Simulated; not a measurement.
# Eu2O3Pr, PBE: a self-consistent calculation at fixed positions

Program: an electronic-structure code (development build), plane waves with its own PAW datasets. The cell is a known structure type with other elements put in, then strained and with its atoms displaced. It was generated, and needn't be a real material.

## Input

Lengths are in Å, energies in eV and positions fractional. Keys for the starting density, mixing and convergence are left out.

```yaml
crystal:
  lattice:
    - [-0.078225, 5.110269, -0.133231]
    - [5.5995, -2.639224, 0.231685]
    - [-0.120501, 0.10455, -4.097554]
  atoms:
    - { symbol: Eu, position: [0.63356, 0.330562, 0.473233] }
    - { symbol: Eu, position: [0.331527, 0.680478, 0.463175] }
    - { symbol: O, position: [0.503498, 0.973017, 0.005724] }
    - { symbol: O, position: [0.822659, 0.704347, 0.475934] }
    - { symbol: O, position: [0.134857, 0.267035, 0.486008] }
    - { symbol: Pr, position: [0.960588, 0.963462, 0.98197] }
kpoints:
  mp_grid: { grid: [4, 3, 5], shift: [0.5, 0.5, 0.0] }
magnetization:
  spin_polarized: false
scf:
  occupations: { method: fermi_dirac }
  lower_state_search: "off"
hamiltonian:
  pseudopotentials: { kind: paw }
  xc: pbe
basis:
  ecutwfc: 420
```

## Result

- Free energy: -26164.4716 eV per cell, -4360.7453 eV per atom (its zero depends on the PAW datasets)
- Energy extrapolated to zero smearing: -26163.5300 eV per cell
- Valence electrons: 65
- k-points at the start of the run: 30
- Spin: not polarised

Electrons near each atom are the smooth valence density's integral over a sphere (radii in Å: Eu 1.40, O 0.95, Pr 1.40). The spheres may overlap, only waves up to 11 Å⁻¹ are summed, and the values aren't ionic charges.

| Atom | Electrons |
|---|---|
| Eu 1 | 14.95 |
| Eu 2 | 14.86 |
| O 3 | 5.57 |
| O 4 | 5.69 |
| O 5 | 5.59 |
| Pr 6 | 10.41 |

Long-wave Fourier components of the smooth valence density, as its integral over the cell times exp(-iG·r), in electrons:

| h k l | d, Å | Re | Im |
|---|---|---|---|
| 0 1 0 | 5.551 | 0.15 | 3.41 |
| 1 -1 0 | 4.688 | -0.63 | -0.18 |
| 1 0 0 | 4.588 | -5.90 | 1.41 |
| 0 0 1 | 4.088 | -20.9 | -5.34 |
| 0 1 -1 | 3.387 | 21.7 | -0.34 |
| 0 1 1 | 3.204 | 22.2 | 4.76 |
| 1 -1 1 | 3.195 | 4.10 | 4.08 |
| 1 0 1 | 3.085 | 6.69 | 4.54 |
| 1 -2 0 | 3.037 | 13.0 | 4.26 |
| 1 0 -1 | 3.021 | 7.62 | -0.43 |
| 1 -1 -1 | 2.979 | 3.26 | 0.16 |
| 1 1 0 | 2.957 | 11.2 | 1.44 |
| 0 2 0 | 2.776 | -9.71 | 3.00 |
| 2 -1 0 | 2.552 | 31.6 | 5.75 |

This state isn't known to be the ground state.
